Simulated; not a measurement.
# Ta, PBE: a self-consistent calculation at fixed positions

Program: an electronic-structure code (development build), plane waves with its own PAW datasets. The cell is a known structure type with other elements put in, then strained and with its atoms displaced. It was generated, and needn't be a real material.

## Input

Lengths are in Å, energies in eV and positions fractional. Keys for the starting density, mixing and convergence are left out.

```yaml
crystal:
  lattice:
    - [-1.539895, 1.523556, 1.535595]
    - [1.5452, -1.571704, 1.589048]
    - [1.678076, 1.709886, -1.583743]
  atoms:
    - { symbol: Ta, position: [0.047302, 0.052335, 0.039795] }
kpoints:
  mp_grid: { grid: [8, 8, 7], shift: [0.5, 0.5, 0.0] }
magnetization:
  spin_polarized: false
scf:
  occupations: { method: cold, width: 0.0241 }
  lower_state_search: "off"
hamiltonian:
  pseudopotentials: { kind: paw }
  xc: pbe
basis:
  ecutwfc: 420
```

## Result

- Free energy: -9932.0383 eV per cell, -9932.0383 eV per atom (its zero depends on the PAW datasets)
- Energy extrapolated to zero smearing: -9932.0383 eV per cell
- Valence electrons: 13
- k-points at the start of the run: 224
- Spin: not polarised

Electrons near each atom are the smooth valence density's integral over a sphere (radii in Å: Ta 1.40). The spheres may overlap, only waves up to 11 Å⁻¹ are summed, and the values aren't ionic charges.

| Atom | Electrons |
|---|---|
| Ta 1 | 11.67 |

Long-wave Fourier components of the smooth valence density, as its integral over the cell times exp(-iG·r), in electrons:

| h k l | d, Å | Re | Im |
|---|---|---|---|
| 0 0 1 | 2.380 | 4.64 | -1.18 |
| 0 1 -1 | 2.278 | 4.40 | -0.35 |
| 0 1 0 | 2.246 | 4.07 | -1.39 |
| 1 0 -1 | 2.234 | 4.24 | -0.20 |
| 1 0 0 | 2.210 | 3.98 | -1.22 |
| 1 -1 0 | 2.185 | 4.05 | 0.13 |
| 1 -1 1 | 1.612 | 1.93 | -0.43 |
| 1 -1 -1 | 1.607 | 1.88 | 0.54 |
| 1 1 -1 | 1.562 | 1.66 | -0.66 |
| 0 1 -2 | 1.361 | 1.04 | 0.18 |
| 1 0 -2 | 1.350 | 0.97 | 0.20 |
| 0 1 1 | 1.340 | 0.82 | -0.53 |
| 1 0 1 | 1.334 | 0.80 | -0.49 |
| 1 1 -2 | 1.317 | 0.83 | -0.10 |

This state isn't known to be the ground state.
